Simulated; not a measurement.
# H8Na2Ga2, r2SCAN: a self-consistent calculation at fixed positions

Program: an electronic-structure code (development build), plane waves with its own PAW datasets. The cell is a slab in vacuum. It was generated, and needn't be a real material.

## Input

Lengths are in Å, energies in eV and positions fractional. Keys for the starting density, mixing and convergence are left out.

```yaml
crystal:
  lattice:
    - [4.828595, 0.0, 0.0]
    - [-0.059005, -7.225802, 0.0]
    - [0.0, 0.0, 20.30656728]
  atoms:
    - { symbol: H, position: [0.232145, 0.742504, 0.54466232] }
    - { symbol: H, position: [0.845347, 0.248496, 0.44903942] }
    - { symbol: H, position: [0.267697, 0.247079, 0.54246636] }
    - { symbol: H, position: [0.822178, 0.752618, 0.45613001] }
    - { symbol: H, position: [0.7686, 0.570798, 0.57014914] }
    - { symbol: H, position: [0.325018, 0.07183, 0.43020281] }
    - { symbol: H, position: [0.311656, 0.433081, 0.4185838] }
    - { symbol: H, position: [0.776626, 0.935115, 0.56474647] }
    - { symbol: Na, position: [0.365376, 0.742635, 0.41858617] }
    - { symbol: Na, position: [0.714264, 0.247884, 0.58141621] }
    - { symbol: Ga, position: [0.910233, 0.736239, 0.5353461] }
    - { symbol: Ga, position: [0.179021, 0.240917, 0.46083708] }
kpoints:
  mp_grid: { grid: [4, 3, 1], shift: [0.0, 0.0, 0.0] }
magnetization:
  spin_polarized: false
scf:
  occupations: { method: fermi_dirac, width: 0.0183 }
  lower_state_search: "off"
hamiltonian:
  pseudopotentials: { kind: paw }
  xc: r2scan
efield:
  axis: 3
  dipole_correction: true
basis:
  ecutwfc: 500
```

## Result

- Free energy: -10685.8479 eV per cell, -890.4873 eV per atom (its zero depends on the PAW datasets)
- Energy extrapolated to zero smearing: -10685.8479 eV per cell
- Valence electrons: 52
- k-points at the start of the run: 7
- Spin: not polarised

Electrons near each atom are the smooth valence density's integral over a sphere (radii in Å: H 0.66, Na 1.40, Ga 1.40). The spheres may overlap, only waves up to 11 Å⁻¹ are summed, and the values aren't ionic charges.

| Atom | Electrons |
|---|---|
| H 1 | 0.68 |
| H 2 | 0.65 |
| H 3 | 0.66 |
| H 4 | 0.67 |
| H 5 | 0.71 |
| H 6 | 0.70 |
| H 7 | 0.65 |
| H 8 | 0.66 |
| Na 9 | 8.14 |
| Na 10 | 8.13 |
| Ga 11 | 12.47 |
| Ga 12 | 12.33 |

Long-wave Fourier components of the smooth valence density, as the integral over the cell of the density times exp(-iG·r), in electrons:

| h k l | d, Å | Re | Im |
|---|---|---|---|
| 0 0 1 | 20.307 | -48.0 | -0.46 |
| 0 0 2 | 10.153 | 37.3 | 0.75 |
| 0 1 0 | 7.226 | -0.63 | -0.04 |
| 0 1 1 | 6.808 | 1.99 | -0.14 |
| 0 1 -1 | 6.808 | -0.92 | 0.02 |
| 0 0 3 | 6.769 | -22.4 | -0.79 |
| 0 1 2 | 5.887 | -1.85 | 0.56 |
| 0 1 -2 | 5.887 | 1.26 | 0.08 |
| 0 0 4 | 5.077 | 6.91 | 0.58 |
| 0 1 3 | 4.940 | -0.57 | -1.19 |
| 0 1 -3 | 4.940 | 0.59 | -0.17 |
| 1 0 0 | 4.828 | 7.71 | -2.41 |
| 1 0 1 | 4.697 | -18.7 | 5.11 |
| 1 0 -1 | 4.697 | 2.45 | -0.27 |

This state isn't known to be the ground state.
